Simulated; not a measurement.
# SnCsCl3, a composed functional: a self-consistent calculation at fixed positions

Program: an electronic-structure code (development build), plane waves with its own PAW datasets. The cell is strained, with displaced atoms. It was generated, and needn't be a real material.

## Input

Lengths are in Å, energies in eV and positions fractional. Keys for the starting density, mixing and convergence are left out.

```yaml
crystal:
  lattice:
    - [5.579777, 0.10661, 0.06839]
    - [0.10661, 5.570634, 0.06845]
    - [0.06839, 0.06845, 5.313956]
  atoms:
    - { symbol: Sn, position: [0.49598, 0.498, 0.486025] }
    - { symbol: Cs, position: [0.00527, 0.001469, 0.016308] }
    - { symbol: Cl, position: [0.499747, 0.511382, 0.021687] }
    - { symbol: Cl, position: [0.023422, 0.479422, 0.501586] }
    - { symbol: Cl, position: [0.495505, 0.01406, 0.496289] }
kpoints:
  mp_grid: { grid: [3, 3, 4], shift: [0.5, 0.0, 0.5] }
magnetization:
  spin_polarized: false
scf:
  occupations: { method: gaussian, width: 0.0182 }
  lower_state_search: "off"
hamiltonian:
  pseudopotentials: { kind: paw }
  xc: { exchange: r2scan, correlation: pbe }
basis:
  ecutwfc: 500
```

## Result

- Free energy: -14982.6290 eV per cell, -2996.5258 eV per atom (its zero depends on the PAW datasets)
- Energy extrapolated to zero smearing: -14982.6290 eV per cell
- Valence electrons: 44
- k-points at the start of the run: 18
- Spin: not polarised

Electrons near each atom are the smooth valence density's integral over a sphere (radii in Å: Sn 1.40, Cs 1.40, Cl 1.28). The spheres may overlap, only waves up to 11 Å⁻¹ are summed, and the values aren't ionic charges.

| Atom | Electrons |
|---|---|
| Sn 1 | 12.05 |
| Cs 2 | 6.68 |
| Cl 3 | 6.29 |
| Cl 4 | 6.25 |
| Cl 5 | 6.24 |

Long-wave Fourier components of the smooth valence density, as the integral over the cell of the density times exp(-iG·r), in electrons:

| h k l | d, Å | Re | Im |
|---|---|---|---|
| 1 0 0 | 5.575 | -11.1 | -1.51 |
| 0 1 0 | 5.566 | -11.0 | -1.04 |
| 0 0 1 | 5.311 | -11.0 | -2.42 |
| 1 1 0 | 4.016 | 9.61 | 0.18 |
| 1 0 1 | 3.893 | 9.44 | 2.06 |
| 0 1 1 | 3.891 | 9.45 | 2.27 |
| 1 -1 0 | 3.867 | 9.59 | 1.10 |
| 1 0 -1 | 3.800 | 9.36 | -0.27 |
| 0 1 -1 | 3.797 | 9.23 | 0.57 |
| 1 1 1 | 3.259 | 6.66 | -2.60 |
| 1 1 -1 | 3.150 | 6.18 | 0.53 |
| 1 -1 -1 | 3.126 | 5.85 | 1.01 |
| 1 -1 1 | 3.126 | 5.90 | -2.00 |
| 2 0 0 | 2.788 | 19.5 | -0.60 |

This state isn't known to be the ground state.
